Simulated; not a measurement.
# Si2Mo10B4, PBE: a self-consistent calculation at fixed positions

Program: an electronic-structure code (development build), plane waves with its own PAW datasets. The cell is strained, with displaced atoms. It was generated, and needn't be a real material.

## Input

Lengths are in Å, energies in eV and positions fractional. Keys for the starting density, mixing and convergence are left out.

```yaml
crystal:
  lattice:
    - [0.048548, 6.163127, 0.028269]
    - [6.13206, 0.048548, -0.013371]
    - [3.10257, 3.079905, -5.665673]
  atoms:
    - { symbol: Si, position: [0.252491, 0.269185, 0.504808] }
    - { symbol: Si, position: [0.755665, 0.749002, 0.510317] }
    - { symbol: Mo, position: [0.778856, 0.338834, 0.703377] }
    - { symbol: Mo, position: [0.341952, 0.522547, 0.679459] }
    - { symbol: Mo, position: [0.439308, 0.946459, 0.742065] }
    - { symbol: Mo, position: [0.001391, 0.839771, 0.689672] }
    - { symbol: Mo, position: [0.703315, 0.528678, 0.27253] }
    - { symbol: Mo, position: [0.192858, 0.691345, 0.297565] }
    - { symbol: Mo, position: [0.005473, 0.199455, 0.288271] }
    - { symbol: Mo, position: [0.54776, 0.052639, 0.258419] }
    - { symbol: Mo, position: [0.998349, 0.977856, 0.01068] }
    - { symbol: Mo, position: [0.498732, 0.502927, 0.991668] }
    - { symbol: B, position: [0.839707, 0.346086, 0.025758] }
    - { symbol: B, position: [0.397951, 0.134714, 0.003602] }
    - { symbol: B, position: [0.09861, 0.590888, 0.987223] }
    - { symbol: B, position: [0.612871, 0.872509, 0.014034] }
kpoints:
  mp_grid: { grid: [4, 4, 3], shift: [0.5, 0.0, 0.0] }
magnetization:
  spin_polarized: false
scf:
  occupations: { method: fermi_dirac }
  lower_state_search: "off"
hamiltonian:
  pseudopotentials: { kind: paw }
  xc: pbe
basis:
  ecutwfc: 420
```

## Result

- Free energy: -51458.8926 eV per cell, -3216.1808 eV per atom (its zero depends on the PAW datasets)
- Energy extrapolated to zero smearing: -51458.7234 eV per cell
- Valence electrons: 160
- k-points at the start of the run: 24
- Spin: not polarised

Electrons near each atom are the smooth valence density's integral over a sphere (radii in Å: Si 1.40, Mo 1.40, B 1.15). The spheres may overlap, only waves up to 11 Å⁻¹ are summed, and the values aren't ionic charges.

| Atom | Electrons |
|---|---|
| Si 1 | 3.90 |
| Si 2 | 4.23 |
| Mo 3 | 12.85 |
| Mo 4 | 12.80 |
| Mo 5 | 12.77 |
| Mo 6 | 12.73 |
| Mo 7 | 12.85 |
| Mo 8 | 12.74 |
| Mo 9 | 12.75 |
| Mo 10 | 12.97 |
| Mo 11 | 12.85 |
| Mo 12 | 13.00 |
| B 13 | 3.09 |
| B 14 | 2.95 |
| B 15 | 3.03 |
| B 16 | 2.89 |

Long-wave Fourier components of the smooth valence density, as its integral over the cell times exp(-iG·r), in electrons:

| h k l | d, Å | Re | Im |
|---|---|---|---|
| 0 0 1 | 5.673 | 5.42 | -1.85 |
| 1 0 0 | 5.436 | -2.63 | 1.34 |
| 0 1 1 | 5.404 | -1.97 | -1.53 |
| 1 0 1 | 5.394 | 1.24 | -2.25 |
| 0 1 0 | 5.384 | -2.05 | 4.61 |
| 1 1 1 | 4.381 | 2.28 | 6.29 |
| 1 -1 0 | 4.312 | -2.01 | -4.34 |
| 1 1 0 | 3.473 | 24.8 | -2.20 |
| 1 1 2 | 3.462 | 12.0 | 2.61 |
| 1 -1 -1 | 3.449 | 8.77 | -3.11 |
| 1 -1 1 | 3.417 | 15.4 | -0.03 |
| 1 0 -1 | 3.237 | -8.29 | 6.58 |
| 0 1 2 | 3.225 | -1.21 | 0.93 |
| 0 1 -1 | 3.212 | 9.09 | -0.70 |

This state isn't known to be the ground state.
